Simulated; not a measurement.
# Cl8Tl2NiHg2, a composed functional: a self-consistent calculation at fixed positions

Program: an electronic-structure code (development build), plane waves with its own PAW datasets. The cell is a known structure type with other elements put in, at an estimated volume. It was generated, and needn't be a real material.

## Input

Lengths are in Å, energies in eV and positions fractional. Keys for the starting density, mixing and convergence are left out.

```yaml
crystal:
  lattice:
    - [5.716443, 3.38618, 0.0]
    - [5.716443, -3.38618, 0.0]
    - [3.247662, 0.0, -9.263496]
  atoms:
    - { symbol: Cl, position: [0.9177, 0.9177, 0.695] }
    - { symbol: Cl, position: [0.0823, 0.0823, 0.305] }
    - { symbol: Tl, position: [0.3982, 0.3982, 0.8356] }
    - { symbol: Tl, position: [0.6018, 0.6018, 0.1644] }
    - { symbol: Ni, position: [0.0, 0.0, 0.0] }
    - { symbol: Cl, position: [0.3494, 0.3494, 0.494] }
    - { symbol: Cl, position: [0.6506, 0.6506, 0.506] }
    - { symbol: Hg, position: [0.134, 0.134, 0.5993] }
    - { symbol: Hg, position: [0.866, 0.866, 0.4007] }
    - { symbol: Cl, position: [0.8965, 0.3759, 0.8711] }
    - { symbol: Cl, position: [0.6241, 0.1035, 0.1289] }
    - { symbol: Cl, position: [0.1035, 0.6241, 0.1289] }
    - { symbol: Cl, position: [0.3759, 0.8965, 0.8711] }
kpoints:
  mp_grid: { grid: [3, 3, 2], shift: [0.0, 0.0, 0.5] }
magnetization:
  spin_polarized: false
scf:
  occupations: { method: fermi_dirac, width: 0.0752 }
  lower_state_search: "off"
hamiltonian:
  pseudopotentials: { kind: paw }
  xc: { exchange: r2scan, correlation: pbesol }
basis:
  ecutwfc: 500
```

## Result

- Free energy: -65184.0641 eV per cell, -5014.1588 eV per atom (its zero depends on the PAW datasets)
- Energy extrapolated to zero smearing: -65184.0603 eV per cell
- Valence electrons: 140
- k-points at the start of the run: 6
- Spin: not polarised

Electrons near each atom are the smooth valence density's integral over a sphere (radii in Å: Cl 1.28, Tl 1.40, Ni 1.38, Hg 1.40). The spheres may overlap, only waves up to 11 Å⁻¹ are summed, and the values aren't ionic charges.

| Atom | Electrons |
|---|---|
| Cl 1 | 6.23 |
| Cl 2 | 6.23 |
| Tl 3 | 11.09 |
| Tl 4 | 11.09 |
| Ni 5 | 17.38 |
| Cl 6 | 6.23 |
| Cl 7 | 6.23 |
| Hg 8 | 18.51 |
| Hg 9 | 18.51 |
| Cl 10 | 6.21 |
| Cl 11 | 6.21 |
| Cl 12 | 6.21 |
| Cl 13 | 6.21 |

Long-wave Fourier components of the smooth valence density, as its integral over the cell times exp(-iG·r), in electrons:

| h k l | d, Å | Re | Im |
|---|---|---|---|
| 0 0 1 | 9.264 | -0.37 | 0.00 |
| 0 1 0 | 5.736 | 26.6 | 0.00 |
| 1 0 0 | 5.736 | 26.6 | 0.00 |
| 1 1 1 | 5.524 | 32.2 | 0.00 |
| 1 1 0 | 5.394 | 17.3 | 0.00 |
| 0 1 1 | 5.313 | 13.9 | 0.00 |
| 1 0 1 | 5.313 | 13.9 | 0.00 |
| 0 0 2 | 4.632 | 18.0 | 0.00 |
| 0 1 -1 | 4.533 | -24.9 | 0.00 |
| 1 0 -1 | 4.533 | -24.9 | 0.00 |
| 1 1 2 | 4.284 | -15.2 | 0.00 |
| 1 1 -1 | 4.108 | 10.8 | 0.00 |
| 0 1 2 | 3.960 | 8.73 | 0.00 |
| 1 0 2 | 3.960 | 8.73 | 0.00 |

This state isn't known to be the ground state.
